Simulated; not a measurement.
# Hg2Cr4O8, PBEsol: a self-consistent calculation at fixed positions

Program: an electronic-structure code (development build), plane waves with its own PAW datasets. The cell is a known structure type with other elements put in, then strained and with its atoms displaced. It was generated, and needn't be a real material.

## Input

Lengths are in Å, energies in eV and positions fractional. Keys for the starting density, mixing and convergence are left out.

```yaml
crystal:
  lattice:
    - [0.047767, 4.232675, 4.270233]
    - [4.408332, -0.081946, 4.399945]
    - [4.349613, 4.303668, -0.023226]
  atoms:
    - { symbol: Hg, position: [0.122229, 0.12352, 0.124114] }
    - { symbol: Hg, position: [0.877352, 0.874599, 0.880694] }
    - { symbol: Cr, position: [0.504166, 0.490784, 0.500345] }
    - { symbol: Cr, position: [0.991995, 0.504711, 0.490987] }
    - { symbol: Cr, position: [0.504449, 0.504202, 0.992407] }
    - { symbol: Cr, position: [0.490244, 0.999128, 0.501818] }
    - { symbol: O, position: [0.276224, 0.260853, 0.265616] }
    - { symbol: O, position: [0.291026, 0.733535, 0.737566] }
    - { symbol: O, position: [0.254599, 0.264652, 0.711239] }
    - { symbol: O, position: [0.735363, 0.284524, 0.742859] }
    - { symbol: O, position: [0.716649, 0.264242, 0.263358] }
    - { symbol: O, position: [0.734852, 0.742099, 0.7351] }
    - { symbol: O, position: [0.258054, 0.704717, 0.269564] }
    - { symbol: O, position: [0.736702, 0.743802, 0.289646] }
kpoints:
  mp_grid: { grid: [4, 4, 4], shift: [0.5, 0.0, 0.5] }
magnetization:
  spin_polarized: false
scf:
  occupations: { method: fermi_dirac }
  lower_state_search: "off"
hamiltonian:
  pseudopotentials: { kind: paw }
  xc: pbesol
basis:
  ecutwfc: 420
```

## Result

- Free energy: -45213.3458 eV per cell, -3229.5247 eV per atom (its zero depends on the PAW datasets)
- Energy extrapolated to zero smearing: -45212.9483 eV per cell
- Valence electrons: 144
- k-points at the start of the run: 32
- Spin: not polarised

Electrons near each atom are the smooth valence density's integral over a sphere (radii in Å: Hg 1.40, Cr 1.40, O 0.95). The spheres may overlap, only waves up to 11 Å⁻¹ are summed, and the values aren't ionic charges.

| Atom | Electrons |
|---|---|
| Hg 1 | 18.90 |
| Hg 2 | 18.94 |
| Cr 3 | 13.66 |
| Cr 4 | 13.77 |
| Cr 5 | 13.70 |
| Cr 6 | 13.74 |
| O 7 | 5.66 |
| O 8 | 5.68 |
| O 9 | 5.65 |
| O 10 | 5.65 |
| O 11 | 5.68 |
| O 12 | 5.65 |
| O 13 | 5.64 |
| O 14 | 5.68 |

Long-wave Fourier components of the smooth valence density, as its integral over the cell times exp(-iG·r), in electrons:

| h k l | d, Å | Re | Im |
|---|---|---|---|
| 0 1 0 | 5.111 | -5.07 | 0.10 |
| 0 0 1 | 5.021 | -5.08 | -0.25 |
| 1 1 1 | 4.984 | 7.03 | 1.14 |
| 1 0 0 | 4.912 | -5.00 | 0.61 |
| 0 1 1 | 4.354 | 0.72 | 0.46 |
| 1 1 0 | 4.344 | 0.61 | -0.40 |
| 1 0 1 | 4.307 | 1.25 | -0.65 |
| 0 1 -1 | 3.114 | 26.6 | 0.45 |
| 1 2 1 | 3.113 | -26.7 | 1.65 |
| 1 -1 0 | 3.065 | 26.3 | -1.59 |
| 1 1 2 | 3.059 | -26.4 | -0.46 |
| 1 0 -1 | 3.038 | 26.0 | 1.80 |
| 2 1 1 | 3.006 | -26.1 | -0.96 |
| 1 2 0 | 2.662 | -32.0 | -1.41 |

This state isn't known to be the ground state.
